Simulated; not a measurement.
# InAg2Pr, PBE: a self-consistent calculation at fixed positions

Program: an electronic-structure code (development build), plane waves with its own PAW datasets. The cell is a known structure type with other elements put in, at an estimated volume. It was generated, and needn't be a real material.

## Input

Lengths are in Å, energies in eV and positions fractional. Keys for the starting density, mixing and convergence are left out.

```yaml
crystal:
  lattice:
    - [0.0, 3.52452, 3.52452]
    - [3.52452, 0.0, 3.52452]
    - [3.52452, 3.52452, 0.0]
  atoms:
    - { symbol: In, position: [0.0, 0.0, 0.0] }
    - { symbol: Ag, position: [0.25, 0.25, 0.25] }
    - { symbol: Ag, position: [0.75, 0.75, 0.75] }
    - { symbol: Pr, position: [0.5, 0.5, 0.5] }
kpoints:
  mp_grid: { grid: [5, 5, 5], shift: [0.0, 0.0, 0.0] }
magnetization:
  spin_polarized: false
scf:
  occupations: { method: fermi_dirac }
  lower_state_search: "off"
hamiltonian:
  pseudopotentials: { kind: paw }
  xc: pbe
basis:
  ecutwfc: 420
```

## Result

- Free energy: -27714.2185 eV per cell, -6928.5546 eV per atom (its zero depends on the PAW datasets)
- Energy extrapolated to zero smearing: -27713.9892 eV per cell
- Valence electrons: 64
- k-points at the start of the run: 10
- Spin: not polarised

Electrons near each atom are the smooth valence density's integral over a sphere (radii in Å: In 1.40, Ag 1.40, Pr 1.40). The spheres may overlap, only waves up to 11 Å⁻¹ are summed, and the values aren't ionic charges.

| Atom | Electrons |
|---|---|
| In 1 | 11.46 |
| Ag 2 | 18.12 |
| Ag 3 | 18.12 |
| Pr 4 | 10.45 |

Long-wave Fourier components of the smooth valence density, as its integral over the cell times exp(-iG·r), in electrons:

| h k l | d, Å | Re | Im |
|---|---|---|---|
| 0 0 1 | 4.070 | 1.54 | 0.00 |
| 0 1 0 | 4.070 | 1.54 | 0.00 |
| 1 0 0 | 4.070 | 1.54 | 0.00 |
| 1 1 1 | 4.070 | 1.54 | 0.00 |
| 0 1 1 | 3.525 | -12.6 | 0.00 |
| 1 0 1 | 3.525 | -12.6 | 0.00 |
| 1 1 0 | 3.525 | -12.6 | 0.00 |
| 0 1 -1 | 2.492 | 31.9 | 0.00 |
| 1 0 -1 | 2.492 | 31.9 | 0.00 |
| 1 1 2 | 2.492 | 31.9 | 0.00 |
| 1 -1 0 | 2.492 | 31.9 | 0.00 |
| 1 2 1 | 2.492 | 31.9 | 0.00 |
| 2 1 1 | 2.492 | 31.9 | 0.00 |
| 0 1 2 | 2.125 | 2.26 | 0.00 |

This state isn't known to be the ground state.
